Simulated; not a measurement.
# Li8Al4Zr, a composed functional: a self-consistent calculation at fixed positions

Program: an electronic-structure code (development build), plane waves with its own PAW datasets. The cell is a crystal's, with a point defect. It was generated, and needn't be a real material.

## Input

Lengths are in Å, energies in eV and positions fractional. Keys for the starting density, mixing and convergence are left out.

```yaml
crystal:
  lattice:
    - [-0.055434, 4.480999, 0.02968]
    - [-8.042583, -2.108665, 5.519894]
    - [1.474732, 0.01382, 5.224548]
  atoms:
    - { symbol: Li, position: [0.773263, 0.542723, 0.814388] }
    - { symbol: Li, position: [0.268555, 0.503911, 0.107486] }
    - { symbol: Al, position: [0.896621, 0.693921, 0.294191] }
    - { symbol: Al, position: [0.176668, 0.271318, 0.816223] }
    - { symbol: Li, position: [0.99483, 0.86293, 0.660191] }
    - { symbol: Li, position: [0.113115, 0.175538, 0.389296] }
    - { symbol: Li, position: [0.638406, 0.077686, 0.669808] }
    - { symbol: Zr, position: [0.455739, 0.919966, 0.281835] }
    - { symbol: Al, position: [0.611712, 0.249945, 0.017021] }
    - { symbol: Al, position: [0.382695, 0.762251, 0.979032] }
    - { symbol: Li, position: [0.657479, 0.386349, 0.501181] }
    - { symbol: Li, position: [0.347785, 0.597543, 0.572017] }
    - { symbol: Li, position: [0.039316, 0.999437, 0.031262] }
kpoints:
  mp_grid: { grid: [4, 2, 4], shift: [0.5, 0.5, 0.5] }
magnetization:
  spin_polarized: false
scf:
  occupations: { method: fermi_dirac }
  lower_state_search: "off"
hamiltonian:
  pseudopotentials: { kind: paw }
  xc: { exchange: r2scan, correlation: pbe }
basis:
  ecutwfc: 500
```

## Result

- Free energy: -7996.4877 eV per cell, -615.1144 eV per atom (its zero depends on the PAW datasets)
- Energy extrapolated to zero smearing: -7996.4265 eV per cell
- Valence electrons: 48
- k-points at the start of the run: 16
- Spin: not polarised

Electrons near each atom are the smooth valence density's integral over a sphere (radii in Å: Li 1.40, Al 1.40, Zr 1.40). The spheres may overlap, only waves up to 11 Å⁻¹ are summed, and the values aren't ionic charges.

| Atom | Electrons |
|---|---|
| Li 1 | 2.67 |
| Li 2 | 2.64 |
| Al 3 | 2.01 |
| Al 4 | 2.14 |
| Li 5 | 2.73 |
| Li 6 | 2.67 |
| Li 7 | 2.67 |
| Zr 8 | 9.95 |
| Al 9 | 2.14 |
| Al 10 | 2.14 |
| Li 11 | 2.71 |
| Li 12 | 2.75 |
| Li 13 | 2.93 |

Long-wave Fourier components of the smooth valence density, as its integral over the cell times exp(-iG·r), in electrons:

| h k l | d, Å | Re | Im |
|---|---|---|---|
| 0 1 0 | 9.268 | 7.11 | 4.07 |
| 0 1 1 | 5.269 | 3.29 | -7.26 |
| 0 0 1 | 5.143 | -1.80 | -5.09 |
| 0 2 0 | 4.634 | 6.02 | 4.21 |
| 1 0 0 | 4.381 | -6.10 | -2.96 |
| 1 -1 0 | 4.328 | -4.48 | 0.59 |
| 0 2 1 | 4.170 | 6.38 | -2.94 |
| 0 1 -1 | 3.987 | -3.59 | 6.12 |
| 1 1 0 | 3.674 | 0.15 | -3.50 |
| 1 -2 0 | 3.581 | -3.81 | 4.48 |
| 1 0 1 | 3.461 | -2.97 | 3.72 |
| 1 -1 -1 | 3.446 | -1.92 | -4.46 |
| 1 1 1 | 3.297 | -5.62 | 5.58 |
| 1 -2 -1 | 3.239 | -2.52 | -4.38 |

This state isn't known to be the ground state.
